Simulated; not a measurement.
# Ta2P2, a composed functional: a self-consistent calculation at fixed positions

Program: an electronic-structure code (development build), plane waves with its own PAW datasets. The cell is disordered. It was generated, and needn't be a real material.

## Input

Lengths are in Å, energies in eV and positions fractional. Keys for the starting density, mixing and convergence are left out.

```yaml
crystal:
  lattice:
    - [4.284861, -0.724783, 0.441513]
    - [-1.034206, 4.529878, 0.16409]
    - [-0.073123, 0.529097, 4.263538]
  atoms:
    - { symbol: Ta, position: [0.967063, 0.679039, 0.069328] }
    - { symbol: Ta, position: [0.486909, 0.695178, 0.578585] }
    - { symbol: P, position: [0.552408, 0.170855, 0.880871] }
    - { symbol: P, position: [0.239185, 0.135619, 0.397914] }
kpoints:
  mp_grid: { grid: [5, 4, 4], shift: [0.5, 0.0, 0.5] }
magnetization:
  spin_polarized: false
scf:
  occupations: { method: fermi_dirac }
  lower_state_search: "off"
hamiltonian:
  pseudopotentials: { kind: paw }
  xc: { exchange: b88, correlation: lda }
basis:
  ecutwfc: 420
```

## Result

- Free energy: -21653.4485 eV per cell, -5413.3621 eV per atom (its zero depends on the PAW datasets)
- Energy extrapolated to zero smearing: -21653.3799 eV per cell
- Valence electrons: 36
- k-points at the start of the run: 40
- Spin: not polarised

Electrons near each atom are the smooth valence density's integral over a sphere (radii in Å: Ta 1.40, P 1.39). The spheres may overlap, only waves up to 11 Å⁻¹ are summed, and the values aren't ionic charges.

| Atom | Electrons |
|---|---|
| Ta 1 | 11.04 |
| Ta 2 | 11.11 |
| P 3 | 4.68 |
| P 4 | 4.58 |

Long-wave Fourier components of the smooth valence density, as its integral over the cell times exp(-iG·r), in electrons:

| h k l | d, Å | Re | Im |
|---|---|---|---|
| 0 1 0 | 4.223 | -3.49 | 11.7 |
| 0 0 1 | 4.204 | 0.03 | 0.79 |
| 1 0 0 | 4.010 | -2.68 | -0.85 |
| 1 -1 0 | 3.728 | 0.37 | -3.35 |
| 0 1 1 | 3.326 | -1.21 | -0.21 |
| 1 0 1 | 3.119 | 9.85 | -3.60 |
| 1 -1 -1 | 2.860 | 0.56 | -10.4 |
| 1 0 -1 | 2.725 | 9.59 | 9.10 |
| 1 -1 1 | 2.723 | -9.18 | -10.2 |
| 0 1 -1 | 2.723 | -0.64 | -0.12 |
| 1 1 0 | 2.465 | -1.78 | -0.36 |
| 1 1 1 | 2.338 | -1.17 | 10.3 |
| 1 -2 0 | 2.271 | 0.91 | -0.27 |
| 2 -1 0 | 2.171 | -0.65 | -8.14 |

This state isn't known to be the ground state.
